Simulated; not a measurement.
# Fe4B4, r2SCAN: a self-consistent calculation at fixed positions

Program: an electronic-structure code (development build), plane waves with its own PAW datasets. The cell matches entry 1010477 of the Crystallography Open Database, at 1.036 times its volume per atom.

## Input

Lengths are in Å, energies in eV and positions fractional. Keys for the starting density, mixing and convergence are left out.

```yaml
crystal:
  lattice:
    - [4.101741, 0.0, 0.0]
    - [0.0, 5.561083, 0.0]
    - [0.0, 0.0, 2.981429]
  atoms:
    - { symbol: Fe, position: [0.125, 0.18, 0.25] }
    - { symbol: Fe, position: [0.875, 0.82, 0.75] }
    - { symbol: Fe, position: [0.625, 0.32, 0.75] }
    - { symbol: Fe, position: [0.375, 0.68, 0.25] }
    - { symbol: B, position: [0.61, 0.036, 0.25] }
    - { symbol: B, position: [0.39, 0.964, 0.75] }
    - { symbol: B, position: [0.11, 0.464, 0.75] }
    - { symbol: B, position: [0.89, 0.536, 0.25] }
kpoints:
  mp_grid: { grid: [5, 3, 6], shift: [0.0, 0.0, 0.0] }
magnetization:
  spin_polarized: false
scf:
  occupations: { method: fermi_dirac }
  lower_state_search: "off"
hamiltonian:
  pseudopotentials: { kind: paw }
  xc: r2scan
basis:
  ecutwfc: 500
```

## Result

- Free energy: -18569.6031 eV per cell, -2321.2004 eV per atom (its zero depends on the PAW datasets)
- Energy extrapolated to zero smearing: -18569.4020 eV per cell
- Valence electrons: 76
- k-points at the start of the run: 24
- Spin: not polarised

Electrons near each atom are the smooth valence density's integral over a sphere (radii in Å: Fe 1.40, B 1.15). The spheres may overlap, only waves up to 11 Å⁻¹ are summed, and the values aren't ionic charges.

| Atom | Electrons |
|---|---|
| Fe 1 | 16.34 |
| Fe 2 | 16.34 |
| Fe 3 | 16.34 |
| Fe 4 | 16.34 |
| B 5 | 3.30 |
| B 6 | 3.30 |
| B 7 | 3.30 |
| B 8 | 3.30 |

Long-wave Fourier components of the smooth valence density, as its integral over the cell times exp(-iG·r), in electrons:

| h k l | d, Å | Re | Im |
|---|---|---|---|
| 1 1 0 | 3.301 | 9.82 | 0.00 |
| 1 -1 0 | 3.301 | 9.82 | 0.00 |
| 0 2 0 | 2.780 | -23.6 | 0.00 |
| 1 0 1 | 2.412 | -25.7 | 0.00 |
| 1 0 -1 | 2.412 | 25.7 | 0.00 |
| 1 2 0 | 2.302 | -19.9 | 0.00 |
| 1 -2 0 | 2.302 | 19.9 | 0.00 |
| 1 1 1 | 2.213 | -23.0 | 0.00 |
| 1 1 -1 | 2.213 | 23.0 | 0.00 |
| 1 -1 1 | 2.213 | 23.0 | 0.00 |
| 1 -1 -1 | 2.213 | -23.0 | 0.00 |
| 2 0 0 | 2.051 | 0.45 | 0.00 |
| 0 2 1 | 2.034 | -27.1 | 0.00 |
| 0 2 -1 | 2.034 | 27.1 | 0.00 |

This state isn't known to be the ground state.
